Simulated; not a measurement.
# Ge6ZrCo6, PBE: a self-consistent calculation at fixed positions

Program: an electronic-structure code (development build), plane waves with its own PAW datasets. The cell is disordered. It was generated, and needn't be a real material.

## Input

Lengths are in Å, energies in eV and positions fractional. Keys for the starting density, mixing and convergence are left out.

```yaml
crystal:
  lattice:
    - [6.416276, -1.253012, -1.053854]
    - [0.46122, 5.761161, -0.848642]
    - [0.012657, 0.188159, 4.97477]
  atoms:
    - { symbol: Ge, position: [0.733777, 0.419061, 0.106792] }
    - { symbol: Ge, position: [0.812382, 0.186808, 0.730229] }
    - { symbol: Ge, position: [0.274699, 0.983503, 0.063051] }
    - { symbol: Ge, position: [0.232367, 0.324687, 0.889257] }
    - { symbol: Zr, position: [0.724401, 0.732134, 0.539613] }
    - { symbol: Co, position: [0.113945, 0.662687, 0.740771] }
    - { symbol: Co, position: [0.468365, 0.661922, 0.011696] }
    - { symbol: Co, position: [0.921829, 0.833556, 0.070904] }
    - { symbol: Co, position: [0.091091, 0.435082, 0.292679] }
    - { symbol: Co, position: [0.095001, 0.068513, 0.485837] }
    - { symbol: Co, position: [0.440156, 0.320465, 0.367856] }
    - { symbol: Ge, position: [0.326056, 0.778104, 0.434442] }
    - { symbol: Ge, position: [0.639475, 0.038003, 0.17693] }
kpoints:
  mp_grid: { grid: [3, 3, 4], shift: [0.0, 0.0, 0.5] }
magnetization:
  spin_polarized: false
scf:
  occupations: { method: fermi_dirac, width: 0.0217 }
  lower_state_search: "off"
hamiltonian:
  pseudopotentials: { kind: paw }
  xc: pbe
basis:
  ecutwfc: 420
```

## Result

- Free energy: -60706.4876 eV per cell, -4669.7298 eV per atom (its zero depends on the PAW datasets)
- Energy extrapolated to zero smearing: -60706.4771 eV per cell
- Valence electrons: 198
- k-points at the start of the run: 18
- Spin: not polarised

Electrons near each atom are the smooth valence density's integral over a sphere (radii in Å: Ge 1.40, Zr 1.40, Co 1.39). The spheres may overlap, only waves up to 11 Å⁻¹ are summed, and the values aren't ionic charges.

| Atom | Electrons |
|---|---|
| Ge 1 | 13.41 |
| Ge 2 | 13.01 |
| Ge 3 | 13.66 |
| Ge 4 | 13.41 |
| Zr 5 | 10.17 |
| Co 6 | 16.97 |
| Co 7 | 16.99 |
| Co 8 | 16.81 |
| Co 9 | 16.83 |
| Co 10 | 16.86 |
| Co 11 | 16.77 |
| Ge 12 | 13.37 |
| Ge 13 | 13.43 |

Long-wave Fourier components of the smooth valence density, as its integral over the cell times exp(-iG·r), in electrons:

| h k l | d, Å | Re | Im |
|---|---|---|---|
| 1 0 0 | 6.495 | 9.50 | -21.7 |
| 0 1 0 | 5.774 | -1.45 | 4.91 |
| 0 0 1 | 4.873 | 12.3 | -25.3 |
| 1 -1 0 | 4.564 | 2.81 | 4.88 |
| 1 0 -1 | 4.273 | -10.0 | -6.93 |
| 1 1 0 | 4.104 | 9.76 | 7.09 |
| 0 1 -1 | 3.975 | 3.78 | 12.1 |
| 1 0 1 | 3.607 | -6.81 | 28.7 |
| 0 1 1 | 3.515 | -11.2 | 8.89 |
| 1 1 -1 | 3.500 | 0.36 | -11.0 |
| 1 -1 -1 | 3.373 | 6.89 | 2.51 |
| 1 -1 1 | 3.291 | -9.37 | -6.04 |
| 2 0 0 | 3.248 | -9.18 | -9.96 |
| 2 -1 0 | 2.969 | -0.08 | -6.86 |

This state isn't known to be the ground state.
